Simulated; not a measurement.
# Ni5Ho, PBEsol: a self-consistent calculation at fixed positions

Program: an electronic-structure code (development build), plane waves with its own PAW datasets. The cell is a known structure type with other elements put in, then strained and with its atoms displaced. It was generated, and needn't be a real material.

## Input

Lengths are in Å, energies in eV and positions fractional. Keys for the starting density, mixing and convergence are left out.

```yaml
crystal:
  lattice:
    - [2.279441, 3.960022, 0.04701]
    - [-2.343246, 3.99686, 0.098188]
    - [-0.041192, 0.067474, 3.677712]
  atoms:
    - { symbol: Ni, position: [0.529473, 0.499914, 0.509748] }
    - { symbol: Ni, position: [0.481243, 0.011441, 0.511206] }
    - { symbol: Ni, position: [0.994458, 0.496393, 0.494769] }
    - { symbol: Ho, position: [0.004582, 0.017, 0.0113] }
    - { symbol: Ni, position: [0.348991, 0.325714, 0.068851] }
    - { symbol: Ni, position: [0.704915, 0.669345, 0.97437] }
kpoints:
  mp_grid: { grid: [5, 5, 5], shift: [0.0, 0.5, 0.5] }
magnetization:
  spin_polarized: false
scf:
  occupations: { method: fermi_dirac }
  lower_state_search: "off"
hamiltonian:
  pseudopotentials: { kind: paw }
  xc: pbesol
basis:
  ecutwfc: 420
```

## Result

- Free energy: -40230.0150 eV per cell, -6705.0025 eV per atom (its zero depends on the PAW datasets)
- Energy extrapolated to zero smearing: -40229.5801 eV per cell
- Valence electrons: 111
- k-points at the start of the run: 63
- Spin: not polarised

Electrons near each atom are the smooth valence density's integral over a sphere (radii in Å: Ni 1.38, Ho 1.40). The spheres may overlap, only waves up to 11 Å⁻¹ are summed, and the values aren't ionic charges.

| Atom | Electrons |
|---|---|
| Ni 1 | 18.53 |
| Ni 2 | 18.70 |
| Ni 3 | 18.81 |
| Ho 4 | 19.31 |
| Ni 5 | 18.72 |
| Ni 6 | 18.62 |

Long-wave Fourier components of the smooth valence density, as its integral over the cell times exp(-iG·r), in electrons:

| h k l | d, Å | Re | Im |
|---|---|---|---|
| 0 1 0 | 4.023 | -13.7 | -3.40 |
| 1 1 0 | 3.976 | -17.2 | -3.81 |
| 1 0 0 | 3.969 | -12.0 | 3.33 |
| 0 0 1 | 3.675 | -0.91 | -3.48 |
| 0 1 1 | 2.765 | 7.34 | 1.75 |
| 1 1 1 | 2.749 | 17.8 | 3.82 |
| 1 0 -1 | 2.698 | 21.1 | 1.45 |
| 1 0 1 | 2.696 | 8.23 | 0.63 |
| 0 1 -1 | 2.664 | 20.3 | -0.51 |
| 1 1 -1 | 2.651 | 4.73 | 2.93 |
| 1 2 0 | 2.315 | 21.9 | -2.41 |
| 1 -1 0 | 2.311 | 22.1 | -7.95 |
| 2 1 0 | 2.284 | 21.3 | -3.99 |
| 0 2 0 | 2.011 | 28.8 | -3.37 |

This state isn't known to be the ground state.
